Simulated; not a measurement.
# Pt4Cu4, PBE: a self-consistent calculation at fixed positions

Program: an electronic-structure code (development build), plane waves with its own PAW datasets. The cell is a crystal's, with a point defect. It was generated, and needn't be a real material.

## Input

Lengths are in Å, energies in eV and positions fractional. Keys for the starting density, mixing and convergence are left out.

```yaml
crystal:
  lattice:
    - [3.766268, -0.026293, 0.009915]
    - [-0.026293, 3.778005, -0.001357]
    - [0.019094, -0.002613, 7.131973]
  atoms:
    - { symbol: Pt, position: [0.489265, 0.494085, 0.973046] }
    - { symbol: Cu, position: [0.404887, 0.510669, 0.514972] }
    - { symbol: Cu, position: [0.971978, 0.490339, 0.273393] }
    - { symbol: Pt, position: [0.998258, 0.491794, 0.725706] }
    - { symbol: Pt, position: [0.535223, 0.022389, 0.296425] }
    - { symbol: Pt, position: [0.503379, 0.984652, 0.764721] }
    - { symbol: Cu, position: [0.020055, 0.895401, 0.016864] }
    - { symbol: Cu, position: [0.006747, 0.067007, 0.503033] }
kpoints:
  mp_grid: { grid: [5, 5, 3], shift: [0.5, 0.0, 0.0] }
magnetization:
  spin_polarized: false
scf:
  occupations: { method: cold, width: 0.0402 }
  lower_state_search: "off"
hamiltonian:
  pseudopotentials: { kind: paw }
  xc: pbe
basis:
  ecutwfc: 420
```

## Result

- Free energy: -76589.1004 eV per cell, -9573.6376 eV per atom (its zero depends on the PAW datasets)
- Energy extrapolated to zero smearing: -76589.1002 eV per cell
- Valence electrons: 148
- k-points at the start of the run: 38
- Spin: not polarised

Electrons near each atom are the smooth valence density's integral over a sphere (radii in Å: Pt 1.40, Cu 1.40). The spheres may overlap, only waves up to 11 Å⁻¹ are summed, and the values aren't ionic charges.

| Atom | Electrons |
|---|---|
| Pt 1 | 17.45 |
| Cu 2 | 19.59 |
| Cu 3 | 18.90 |
| Pt 4 | 17.68 |
| Pt 5 | 17.21 |
| Pt 6 | 17.56 |
| Cu 7 | 18.98 |
| Cu 8 | 19.53 |

Long-wave Fourier components of the smooth valence density, as its integral over the cell times exp(-iG·r), in electrons:

| h k l | d, Å | Re | Im |
|---|---|---|---|
| 0 0 1 | 7.132 | -10.2 | 1.79 |
| 0 1 0 | 3.778 | -4.79 | 1.59 |
| 1 0 0 | 3.766 | 8.70 | -6.45 |
| 0 0 2 | 3.566 | 8.46 | 7.29 |
| 0 1 -1 | 3.339 | 5.22 | 15.5 |
| 1 0 1 | 3.337 | 4.44 | -2.92 |
| 0 1 1 | 3.337 | 1.28 | 14.2 |
| 1 0 -1 | 3.323 | -6.60 | 13.6 |
| 1 -1 0 | 2.686 | 0.41 | 4.94 |
| 1 1 0 | 2.649 | 4.02 | 7.60 |
| 1 0 2 | 2.596 | -1.46 | -24.6 |
| 0 1 -2 | 2.594 | 3.25 | 2.19 |
| 0 1 2 | 2.592 | 8.24 | 6.98 |
| 1 0 -2 | 2.583 | 5.39 | -4.57 |

This state isn't known to be the ground state.
